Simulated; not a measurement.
# O2Li, PBE: a self-consistent calculation at fixed positions

Program: an electronic-structure code (development build), plane waves with its own PAW datasets. The system is an isolated atom, molecule or cluster in a periodic box.

## Input

Lengths are in Å, energies in eV and positions fractional. Keys for the starting density, mixing and convergence are left out.

```yaml
crystal:
  lattice:
    - [11.97043, 0.0, 0.0]
    - [0.0, 9.485776, 0.0]
    - [0.0, 0.0, 10.06702]
  atoms:
    - { symbol: O, position: [0.374991673, 0.507140946, 0.445892769] }
    - { symbol: Li, position: [0.493767606, 0.473214967, 0.554107231] }
    - { symbol: O, position: [0.625008327, 0.526785033, 0.481963439] }
kpoints:
  mp_grid: { grid: [1, 1, 1], shift: [0.0, 0.0, 0.0] }
magnetization:
  spin_polarized: false
scf:
  occupations: { method: fermi_dirac, width: 0.0713 }
  lower_state_search: "off"
hamiltonian:
  pseudopotentials: { kind: paw }
  xc: pbe
total_charge: -1
basis:
  ecutwfc: 420
```

## Result

- Free energy: -1335.6311 eV per cell, -445.2104 eV per atom (its zero depends on the PAW datasets)
- Energy extrapolated to zero smearing: -1335.5184 eV per cell
- Valence electrons: 16
- k-points at the start of the run: 1
- Spin: not polarised

Electrons near each atom are the smooth valence density's integral over a sphere (radii in Å: O 0.95, Li 1.40). The spheres may overlap, only waves up to 11 Å⁻¹ are summed, and the values aren't ionic charges.

| Atom | Electrons |
|---|---|
| O 1 | 5.32 |
| Li 2 | 3.57 |
| O 3 | 5.32 |

Long-wave Fourier components of the smooth valence density, as its integral over the cell times exp(-iG·r), in electrons:

| h k l | d, Å | Re | Im |
|---|---|---|---|
| 1 0 0 | 11.970 | -11.6 | -0.09 |
| 0 0 1 | 10.067 | -14.8 | -2.12 |
| 0 1 0 | 9.486 | -15.1 | 0.98 |
| 1 0 1 | 7.705 | 9.82 | 1.08 |
| 1 0 -1 | 7.705 | 11.7 | -1.36 |
| 1 1 0 | 7.434 | 10.5 | -0.41 |
| 1 -1 0 | 7.434 | 11.6 | 0.70 |
| 0 1 1 | 6.904 | 14.3 | 1.07 |
| 0 1 -1 | 6.904 | 13.7 | -2.93 |
| 2 0 0 | 5.985 | 2.15 | 0.17 |
| 1 1 1 | 5.981 | -9.01 | -0.53 |
| 1 1 -1 | 5.981 | -10.4 | 1.75 |
| 1 -1 1 | 5.981 | -9.60 | -1.62 |
| 1 -1 -1 | 5.981 | -11.9 | 0.71 |

This state isn't known to be the ground state.
